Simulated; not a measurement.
# Mg3N3BC, r2SCAN: a self-consistent calculation at fixed positions

Program: an electronic-structure code (development build), plane waves with its own PAW datasets. The cell is a crystal's, with a point defect. It was generated, and needn't be a real material.

## Input

Lengths are in Å, energies in eV and positions fractional. Keys for the starting density, mixing and convergence are left out.

```yaml
crystal:
  lattice:
    - [3.102203, 0.001437, 8.0e-06]
    - [0.001456, 3.142271, -0.000158]
    - [2.0e-05, -0.000388, 7.719436]
  atoms:
    - { symbol: Mg, position: [0.983172, 0.010815, 0.99852] }
    - { symbol: Mg, position: [0.482265, 0.501793, 0.265544] }
    - { symbol: Mg, position: [0.466256, 0.494203, 0.734608] }
    - { symbol: "N", position: [0.474308, 0.494934, 0.997436] }
    - { symbol: "N", position: [0.986409, 0.002068, 0.319568] }
    - { symbol: "N", position: [0.012374, 0.994932, 0.671099] }
    - { symbol: B, position: [0.024988, 0.991393, 0.505533] }
    - { symbol: C, position: [0.442206, 0.873629, 0.471063] }
kpoints:
  mp_grid: { grid: [6, 6, 3], shift: [0.0, 0.5, 0.5] }
magnetization:
  spin_polarized: false
scf:
  occupations: { method: fermi_dirac, width: 0.0842 }
  lower_state_search: "off"
hamiltonian:
  pseudopotentials: { kind: paw }
  xc: r2scan
basis:
  ecutwfc: 500
```

## Result

- Free energy: -7339.8335 eV per cell, -917.4792 eV per atom (its zero depends on the PAW datasets)
- Energy extrapolated to zero smearing: -7339.8048 eV per cell
- Valence electrons: 52
- k-points at the start of the run: 54
- Spin: not polarised

Electrons near each atom are the smooth valence density's integral over a sphere (radii in Å: Mg 1.40, N 1.02, B 1.15, C 1.06). The spheres may overlap, only waves up to 11 Å⁻¹ are summed, and the values aren't ionic charges.

| Atom | Electrons |
|---|---|
| Mg 1 | 9.34 |
| Mg 2 | 9.74 |
| Mg 3 | 9.49 |
| N 4 | 4.94 |
| N 5 | 5.09 |
| N 6 | 5.28 |
| B 7 | 5.35 |
| C 8 | 4.12 |

Long-wave Fourier components of the smooth valence density, as its integral over the cell times exp(-iG·r), in electrons:

| h k l | d, Å | Re | Im |
|---|---|---|---|
| 0 0 1 | 7.719 | 1.86 | -0.51 |
| 0 0 2 | 3.860 | -3.56 | 0.90 |
| 0 1 0 | 3.142 | -0.79 | 1.11 |
| 1 0 0 | 3.102 | -4.64 | -3.32 |
| 0 1 -1 | 2.910 | -1.46 | -2.10 |
| 0 1 1 | 2.910 | -0.45 | -2.43 |
| 1 0 1 | 2.878 | 3.84 | 2.00 |
| 1 0 -1 | 2.878 | 1.71 | 0.94 |
| 0 0 3 | 2.573 | 16.7 | -0.10 |
| 0 1 -2 | 2.437 | 15.3 | 0.77 |
| 0 1 2 | 2.437 | 14.5 | 0.85 |
| 1 0 2 | 2.418 | 11.6 | 0.41 |
| 1 0 -2 | 2.418 | 12.1 | 2.34 |
| 1 1 0 | 2.209 | 25.7 | 1.34 |

This state isn't known to be the ground state.
